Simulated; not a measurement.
# Cu2Y2Sn2, a composed functional: a self-consistent calculation at fixed positions

Program: an electronic-structure code (development build), plane waves with its own PAW datasets. The cell is a known structure type with other elements put in, then strained and with its atoms displaced. It was generated, and needn't be a real material.

## Input

Lengths are in Å, energies in eV and positions fractional. Keys for the starting density, mixing and convergence are left out.

```yaml
crystal:
  lattice:
    - [4.486816, -0.069432, 0.07299]
    - [-2.303538, 3.827488, -0.04971]
    - [0.13109, -0.027406, 7.799048]
  atoms:
    - { symbol: Cu, position: [0.33918, 0.666044, 0.242529] }
    - { symbol: Cu, position: [0.682003, 0.3111, 0.73349] }
    - { symbol: "Y", position: [0.021134, 0.990422, 0.003412] }
    - { symbol: "Y", position: [0.973838, 0.98192, 0.500028] }
    - { symbol: Sn, position: [0.346338, 0.659185, 0.743471] }
    - { symbol: Sn, position: [0.675091, 0.331272, 0.241929] }
kpoints:
  mp_grid: { grid: [5, 5, 3], shift: [0.0, 0.5, 0.0] }
magnetization:
  spin_polarized: false
scf:
  occupations: { method: gaussian, width: 0.02 }
  lower_state_search: "off"
hamiltonian:
  pseudopotentials: { kind: paw }
  xc: { exchange: { pbe: 0.88, rpw86: 0.12 }, correlation: pbe }
basis:
  ecutwfc: 420
```

## Result

- Free energy: -33027.1473 eV per cell, -5504.5246 eV per atom (its zero depends on the PAW datasets)
- Energy extrapolated to zero smearing: -33027.1470 eV per cell
- Valence electrons: 88
- k-points at the start of the run: 38
- Spin: not polarised

Electrons near each atom are the smooth valence density's integral over a sphere (radii in Å: Cu 1.40, Y 1.40, Sn 1.40). The spheres may overlap, only waves up to 11 Å⁻¹ are summed, and the values aren't ionic charges.

| Atom | Electrons |
|---|---|
| Cu 1 | 18.63 |
| Cu 2 | 18.64 |
| Y 3 | 8.83 |
| Y 4 | 8.83 |
| Sn 5 | 12.52 |
| Sn 6 | 12.53 |

Long-wave Fourier components of the smooth valence density, as the integral over the cell of the density times exp(-iG·r), in electrons:

| h k l | d, Å | Re | Im |
|---|---|---|---|
| 0 0 1 | 7.796 | -0.91 | -0.27 |
| 1 -1 0 | 3.913 | -14.6 | 2.56 |
| 0 0 2 | 3.898 | -38.1 | -6.97 |
| 1 0 0 | 3.808 | -12.1 | 1.91 |
| 0 1 0 | 3.791 | -11.0 | -0.16 |
| 1 -1 1 | 3.543 | 9.14 | -2.43 |
| 1 0 1 | 3.455 | -11.1 | -2.51 |
| 1 -1 -1 | 3.453 | -8.16 | 1.57 |
| 0 1 -1 | 3.418 | -11.7 | -0.34 |
| 0 1 1 | 3.401 | 12.1 | 2.48 |
| 1 0 -1 | 3.388 | 11.7 | -3.76 |
| 1 -1 2 | 2.807 | 31.7 | -0.75 |
| 1 0 2 | 2.758 | 31.7 | 1.38 |
| 0 1 -2 | 2.726 | 30.5 | -0.55 |

This state isn't known to be the ground state.
